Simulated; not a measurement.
# Pd3Tl3Y3, a composed functional: a self-consistent calculation at fixed positions

Program: an electronic-structure code (development build), plane waves with its own PAW datasets. The cell is strained, with displaced atoms. It was generated, and needn't be a real material.

## Input

Lengths are in Å, energies in eV and positions fractional. Keys for the starting density, mixing and convergence are left out.

```yaml
crystal:
  lattice:
    - [3.894159, 6.713254, -0.082407]
    - [-3.945594, 6.74295, -0.032186]
    - [-0.024313, -0.03203, 3.806364]
  atoms:
    - { symbol: Pd, position: [0.020787, 0.990846, 0.51616] }
    - { symbol: Tl, position: [0.234979, 0.733641, 0.994453] }
    - { symbol: Tl, position: [0.792629, 0.95473, 0.044499] }
    - { symbol: Tl, position: [0.015055, 0.267154, 0.051974] }
    - { symbol: Pd, position: [0.334405, 0.343694, 0.001096] }
    - { symbol: Pd, position: [0.637049, 0.665725, 0.002816] }
    - { symbol: "Y", position: [0.577542, 0.447962, 0.487077] }
    - { symbol: "Y", position: [0.425967, 0.989363, 0.476257] }
    - { symbol: "Y", position: [0.973229, 0.601816, 0.516663] }
kpoints:
  mp_grid: { grid: [3, 3, 5], shift: [0.5, 0.0, 0.0] }
magnetization:
  spin_polarized: false
scf:
  occupations: { method: fermi_dirac }
  lower_state_search: "off"
hamiltonian:
  pseudopotentials: { kind: paw }
  xc: { exchange: r2scan, correlation: pbe }
basis:
  ecutwfc: 500
```

## Result

- Free energy: -66909.0894 eV per cell, -7434.3433 eV per atom (its zero depends on the PAW datasets)
- Energy extrapolated to zero smearing: -66908.9962 eV per cell
- Valence electrons: 126
- k-points at the start of the run: 23
- Spin: not polarised

Electrons near each atom are the smooth valence density's integral over a sphere (radii in Å: Pd 1.40, Tl 1.40, Y 1.40). The spheres may overlap, only waves up to 11 Å⁻¹ are summed, and the values aren't ionic charges.

| Atom | Electrons |
|---|---|
| Pd 1 | 17.49 |
| Tl 2 | 11.55 |
| Tl 3 | 11.49 |
| Tl 4 | 11.43 |
| Pd 5 | 17.32 |
| Pd 6 | 17.47 |
| Y 7 | 8.86 |
| Y 8 | 8.78 |
| Y 9 | 8.85 |

Long-wave Fourier components of the smooth valence density, as its integral over the cell times exp(-iG·r), in electrons:

| h k l | d, Å | Re | Im |
|---|---|---|---|
| 0 1 0 | 6.796 | 0.54 | 7.81 |
| 1 0 0 | 6.750 | 5.30 | -3.56 |
| 1 1 0 | 6.727 | 5.47 | -1.46 |
| 1 -1 0 | 3.920 | 30.6 | 4.69 |
| 1 2 0 | 3.906 | 18.4 | 9.17 |
| 2 1 0 | 3.880 | 23.5 | -1.69 |
| 0 0 1 | 3.806 | 19.2 | -4.64 |
| 0 2 0 | 3.398 | 5.08 | 5.10 |
| 2 0 0 | 3.375 | 9.83 | -1.96 |
| 2 2 0 | 3.364 | -1.29 | 0.28 |
| 1 0 -1 | 3.343 | -14.8 | -2.30 |
| 1 1 -1 | 3.337 | -10.7 | 1.43 |
| 0 1 1 | 3.324 | -18.6 | -1.17 |
| 0 1 -1 | 3.317 | -13.5 | 1.34 |

This state isn't known to be the ground state.
